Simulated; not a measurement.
# ErH2OsRu, r2SCAN +U: a self-consistent calculation at fixed positions

Program: an electronic-structure code (development build), plane waves with its own PAW datasets. The cell is a stack of two films. It was generated, and needn't be a real material.

## Input

Lengths are in Å, energies in eV and positions fractional. Keys for the starting density, mixing and convergence are left out.

```yaml
crystal:
  lattice:
    - [3.570503, -0.04318, -0.049303]
    - [1.822646, -3.099796, 0.003581]
    - [-0.087951, -0.058154, 6.276234]
  atoms:
    - { symbol: Er, position: [0.268088, 0.518583, 0.247978], spin: 3.0 }
    - { symbol: H, position: [0.544831, 0.883428, 0.38076] }
    - { symbol: H, position: [0.923133, 0.241085, 0.124899] }
    - { symbol: Os, position: [0.807793, 0.875259, 0.855472], spin: 2.0 }
    - { symbol: Ru, position: [0.082565, 0.276174, 0.586146], spin: 2.0 }
kpoints:
  mp_grid: { grid: [6, 6, 3], shift: [0.0, 0.0, 0.0] }
magnetization:
  spin_polarized: true
scf:
  occupations: { method: tetrahedron }
hamiltonian:
  pseudopotentials: { kind: paw }
  xc: r2scan
  hubbard:
    projectors: all-electron-ortho-atomic
    sites: [{ species: Er, l: f, u: 7.58, j: 0.94 }]
basis:
  ecutwfc: 500
```

## Result

- Free energy: -29417.8272 eV per cell, -5883.5654 eV per atom (its zero depends on the PAW datasets)
- Valence electrons: 56
- k-points at the start of the run: 56
- Spin: collinear
- Total spin moment of the cell: about 6.0 μB

Electrons near each atom are the smooth valence density's integral over a sphere (radii in Å: Er 1.40, H 0.66, Os 1.40, Ru 1.40). The spheres may overlap, only waves up to 11 Å⁻¹ are summed, and the values aren't ionic charges. The spin moments are the program's own, from other spheres that don't overlap.

| Atom | Electrons | Spin moment, μB |
|---|---|---|
| Er 1 | 20.09 | 2.98 |
| H 2 | 0.68 | 0.00 |
| H 3 | 0.66 | 0.01 |
| Os 4 | 14.54 | 1.25 |
| Ru 5 | 15.10 | 0.89 |

Eigenvalues of the Hubbard occupation matrices (spin up; spin down):

- Er 1 4f: 1.00 1.00 1.00 1.00 1.00 1.00 1.00; 0.00 0.00 0.01 1.00 1.00 1.00 1.00

Long-wave Fourier components of the smooth valence density, as its integral over the cell times exp(-iG·r), in electrons:

| h k l | d, Å | Re | Im |
|---|---|---|---|
| 0 0 1 | 6.274 | -3.30 | -2.52 |
| 0 0 2 | 3.137 | -12.4 | -0.10 |
| 1 1 0 | 3.121 | -7.11 | 14.3 |
| 0 1 0 | 3.077 | -9.02 | -1.72 |
| 1 0 0 | 3.055 | 10.1 | -10.2 |
| 1 1 -1 | 2.811 | -6.77 | 19.3 |
| 0 1 1 | 2.784 | 5.71 | 27.6 |
| 1 0 -1 | 2.783 | 13.1 | 0.64 |
| 1 1 1 | 2.777 | 13.7 | 2.05 |
| 0 1 -1 | 2.742 | 3.02 | -6.52 |
| 1 0 1 | 2.711 | -20.5 | 16.0 |
| 1 1 -2 | 2.229 | 5.93 | -15.3 |
| 1 0 -2 | 2.226 | 12.1 | 12.3 |
| 0 1 2 | 2.218 | -1.22 | 0.33 |

A later search on this cell and these settings reached a lower state, so the state above isn't the ground state. An open f shell has many self-consistent states, and a run often ends in a higher one.
